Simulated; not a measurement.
# Y2As4, a composed functional: a self-consistent calculation at fixed positions

Program: an electronic-structure code (development build), plane waves with its own PAW datasets. The cell is a known structure type with other elements put in, at an estimated volume. It was generated, and needn't be a real material.

## Input

Lengths are in Å, energies in eV and positions fractional. Keys for the starting density, mixing and convergence are left out.

```yaml
crystal:
  lattice:
    - [0.0, 3.508551, 0.0]
    - [4.820005, -1.754275, 0.0]
    - [-0.798004, 1.754275, -7.152479]
  atoms:
    - { symbol: "Y", position: [0.8452, 0.3922, 0.7018] }
    - { symbol: "Y", position: [0.1548, 0.6078, 0.2982] }
    - { symbol: As, position: [0.1665, 0.2568, 0.9688] }
    - { symbol: As, position: [0.8785, 0.7432, 0.0312] }
    - { symbol: As, position: [0.5933, 0.8021, 0.6067] }
    - { symbol: As, position: [0.3979, 0.1979, 0.3933] }
kpoints:
  mp_grid: { grid: [3, 2, 2], shift: [0, 0, 0] }
magnetization:
  spin_polarized: false
scf:
  occupations: { method: gaussian, width: 0.0714 }
hamiltonian:
  pseudopotentials: { kind: paw }
  xc: { preset: r2scan0, exx: 0.329 }
basis:
  ecutwfc: 500
```

## Result

The hybrid ran on the mesh above. Its free energy and density were then corrected to a 6×4×3 mesh, by adding the change that an r2SCAN run showed between the two meshes.

- Free energy: -27174.3168 eV per cell, -4529.0528 eV per atom (its zero depends on the PAW datasets)
- Valence electrons: 82
- k-points at the start of the run: 8
- Spin: not polarised

Electrons near each atom are the smooth valence density's integral over a sphere (radii in Å: Y 1.40, As 1.40). The spheres may overlap, only waves up to 11 Å⁻¹ are summed, and the values aren't ionic charges.

| Atom | Electrons |
|---|---|
| Y 1 | 9.13 |
| Y 2 | 9.13 |
| As 3 | 14.12 |
| As 4 | 14.12 |
| As 5 | 14.16 |
| As 6 | 14.16 |

Long-wave Fourier components of the smooth valence density, as its integral over the cell times exp(-iG·r), in electrons:

| h k l | d, Å | Re | Im |
|---|---|---|---|
| 0 0 1 | 7.152 | -0.19 | 0.00 |
| 0 1 0 | 4.790 | -5.24 | 0.00 |
| 0 1 -1 | 4.201 | -2.83 | 0.00 |
| 0 1 1 | 3.791 | -4.89 | 0.00 |
| 0 0 2 | 3.576 | 15.3 | 0.00 |
| 1 0 0 | 3.238 | 2.04 | -2.32 |
| 1 -1 1 | 3.238 | 2.03 | -2.31 |
| 1 0 1 | 3.184 | 10.9 | -2.06 |
| 1 -1 0 | 3.184 | 10.9 | -2.07 |
| 0 1 -2 | 3.031 | -15.2 | 0.00 |
| 1 0 -1 | 2.760 | 33.2 | -0.65 |
| 1 -1 2 | 2.760 | 33.2 | -0.65 |
| 0 1 2 | 2.724 | 27.8 | 0.00 |
| 1 0 2 | 2.663 | 22.8 | -2.10 |

This state isn't known to be the ground state.
